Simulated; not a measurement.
# Cu8CaAs4, PBE: a self-consistent calculation at fixed positions

Program: an electronic-structure code (development build), plane waves with its own PAW datasets. The cell is a known structure type with other elements put in, then strained and with its atoms displaced. It was generated, and needn't be a real material.

## Input

Lengths are in Å, energies in eV and positions fractional. Keys for the starting density, mixing and convergence are left out.

```yaml
crystal:
  lattice:
    - [0.011108, -0.008504, 3.914392]
    - [5.115625, -5.168829, 1.983025]
    - [5.14193, 5.206242, -1.953766]
  atoms:
    - { symbol: Cu, position: [0.365402, 0.642184, 0.386072] }
    - { symbol: Cu, position: [0.00335, 0.594377, 0.661366] }
    - { symbol: Cu, position: [0.601831, 0.354482, 0.607672] }
    - { symbol: Cu, position: [0.982538, 0.38771, 0.364113] }
    - { symbol: Cu, position: [0.687886, 0.546434, 0.884399] }
    - { symbol: Cu, position: [0.193861, 0.114598, 0.534577] }
    - { symbol: Cu, position: [0.324852, 0.443199, 0.11881] }
    - { symbol: Cu, position: [0.78814, 0.876088, 0.46748] }
    - { symbol: Ca, position: [0.012901, 0.006917, 0.00399] }
    - { symbol: As, position: [0.426193, 0.815944, 0.67471] }
    - { symbol: As, position: [0.24665, 0.331404, 0.807361] }
    - { symbol: As, position: [0.566724, 0.191832, 0.338627] }
    - { symbol: As, position: [0.76006, 0.676566, 0.186342] }
kpoints:
  mp_grid: { grid: [5, 3, 3], shift: [0.0, 0.5, 0.0] }
magnetization:
  spin_polarized: false
scf:
  occupations: { method: fermi_dirac }
  lower_state_search: "off"
hamiltonian:
  pseudopotentials: { kind: paw }
  xc: pbe
basis:
  ecutwfc: 420
```

## Result

- Free energy: -74244.2623 eV per cell, -5711.0971 eV per atom (its zero depends on the PAW datasets)
- Energy extrapolated to zero smearing: -74244.2070 eV per cell
- Valence electrons: 222
- k-points at the start of the run: 23
- Spin: not polarised

Electrons near each atom are the smooth valence density's integral over a sphere (radii in Å: Cu 1.40, Ca 1.40, As 1.40). The spheres may overlap, only waves up to 11 Å⁻¹ are summed, and the values aren't ionic charges.

| Atom | Electrons |
|---|---|
| Cu 1 | 18.82 |
| Cu 2 | 18.97 |
| Cu 3 | 19.01 |
| Cu 4 | 18.92 |
| Cu 5 | 18.79 |
| Cu 6 | 18.82 |
| Cu 7 | 18.71 |
| Cu 8 | 18.75 |
| Ca 9 | 8.26 |
| As 10 | 14.29 |
| As 11 | 14.44 |
| As 12 | 14.41 |
| As 13 | 14.28 |

Long-wave Fourier components of the smooth valence density, as its integral over the cell times exp(-iG·r), in electrons:

| h k l | d, Å | Re | Im |
|---|---|---|---|
| 0 0 1 | 7.318 | -52.3 | 1.69 |
| 0 1 0 | 7.265 | -52.5 | -2.49 |
| 0 1 -1 | 5.183 | -16.6 | 4.01 |
| 0 1 1 | 5.129 | -19.1 | 0.94 |
| 1 1 -1 | 3.667 | -13.8 | 2.71 |
| 1 1 0 | 3.664 | -16.1 | 0.05 |
| 0 0 2 | 3.659 | 6.71 | 1.27 |
| 1 0 0 | 3.657 | -8.74 | -0.96 |
| 1 0 -1 | 3.650 | -7.17 | -0.57 |
| 0 2 0 | 3.632 | 5.94 | 3.43 |
| 0 1 -2 | 3.282 | 24.4 | -2.10 |
| 0 2 -1 | 3.267 | 31.7 | -6.86 |
| 0 1 2 | 3.254 | 35.5 | -5.44 |
| 0 2 1 | 3.240 | 18.9 | 2.42 |

This state isn't known to be the ground state.
